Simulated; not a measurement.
# SnSe8Cu4HgAl2, r2SCAN: a self-consistent calculation at fixed positions

Program: an electronic-structure code (development build), plane waves with its own PAW datasets. The cell is a stack of two films. It was generated, and needn't be a real material.

## Input

Lengths are in Å, energies in eV and positions fractional. Keys for the starting density, mixing and convergence are left out.

```yaml
crystal:
  lattice:
    - [5.755882, -0.011914, 0.019905]
    - [0.011914, -5.681968, 0.009231]
    - [0.041183, -0.019099, 11.786028]
  atoms:
    - { symbol: Sn, position: [0.013608, 0.261499, 0.062674] }
    - { symbol: Se, position: [0.326758, 0.532037, 0.437021] }
    - { symbol: Se, position: [0.801734, 0.511584, 0.199249] }
    - { symbol: Se, position: [0.846149, 0.958825, 0.43037] }
    - { symbol: Se, position: [0.290153, 0.999677, 0.218557] }
    - { symbol: Cu, position: [0.074306, 0.760512, 0.329143] }
    - { symbol: Cu, position: [0.55355, 0.243057, 0.307412] }
    - { symbol: Hg, position: [0.52687, 0.738746, 0.078333] }
    - { symbol: Cu, position: [0.594556, 0.281212, 0.566382] }
    - { symbol: Cu, position: [0.155197, 0.266317, 0.793283] }
    - { symbol: Al, position: [0.082319, 0.724309, 0.547222] }
    - { symbol: Al, position: [0.595345, 0.754686, 0.793986] }
    - { symbol: Se, position: [0.36863, 0.012927, 0.919362] }
    - { symbol: Se, position: [0.82873, 0.982387, 0.674809] }
    - { symbol: Se, position: [0.864536, 0.527036, 0.908977] }
    - { symbol: Se, position: [0.371493, 0.496551, 0.687133] }
kpoints:
  mp_grid: { grid: [3, 3, 2], shift: [0.5, 0.0, 0.5] }
magnetization:
  spin_polarized: false
scf:
  occupations: { method: fermi_dirac, width: 0.0159 }
  lower_state_search: "off"
hamiltonian:
  pseudopotentials: { kind: paw }
  xc: r2scan
basis:
  ecutwfc: 500
```

## Result

- Free energy: -91297.5966 eV per cell, -5706.0998 eV per atom (its zero depends on the PAW datasets)
- Energy extrapolated to zero smearing: -91297.5945 eV per cell
- Valence electrons: 244
- k-points at the start of the run: 9
- Spin: not polarised

Electrons near each atom are the smooth valence density's integral over a sphere (radii in Å: Sn 1.40, Se 1.40, Cu 1.40, Hg 1.40, Al 1.40). The spheres may overlap, only waves up to 11 Å⁻¹ are summed, and the values aren't ionic charges.

| Atom | Electrons |
|---|---|
| Sn 1 | 12.23 |
| Se 2 | 15.28 |
| Se 3 | 15.22 |
| Se 4 | 15.33 |
| Se 5 | 15.19 |
| Cu 6 | 19.07 |
| Cu 7 | 18.41 |
| Hg 8 | 18.64 |
| Cu 9 | 18.41 |
| Cu 10 | 18.56 |
| Al 11 | 2.28 |
| Al 12 | 2.30 |
| Se 13 | 15.14 |
| Se 14 | 15.13 |
| Se 15 | 15.16 |
| Se 16 | 15.39 |

Long-wave Fourier components of the smooth valence density, as its integral over the cell times exp(-iG·r), in electrons:

| h k l | d, Å | Re | Im |
|---|---|---|---|
| 0 0 1 | 11.786 | -6.80 | -17.6 |
| 0 0 2 | 5.893 | -18.5 | 10.4 |
| 1 0 0 | 5.756 | -11.8 | -3.47 |
| 0 1 0 | 5.682 | -5.56 | -15.2 |
| 1 0 1 | 5.186 | 13.4 | -4.02 |
| 1 0 -1 | 5.158 | 2.04 | -11.1 |
| 0 1 1 | 5.125 | 24.3 | 0.87 |
| 0 1 -1 | 5.112 | -26.9 | 13.0 |
| 1 0 2 | 4.132 | 10.4 | 39.9 |
| 1 0 -2 | 4.103 | -32.6 | -6.31 |
| 0 1 2 | 4.097 | -7.13 | 16.5 |
| 0 1 -2 | 4.084 | 2.24 | 5.00 |
| 1 1 0 | 4.052 | 5.27 | 10.7 |
| 1 -1 0 | 4.035 | 6.07 | -15.3 |

This state isn't known to be the ground state.
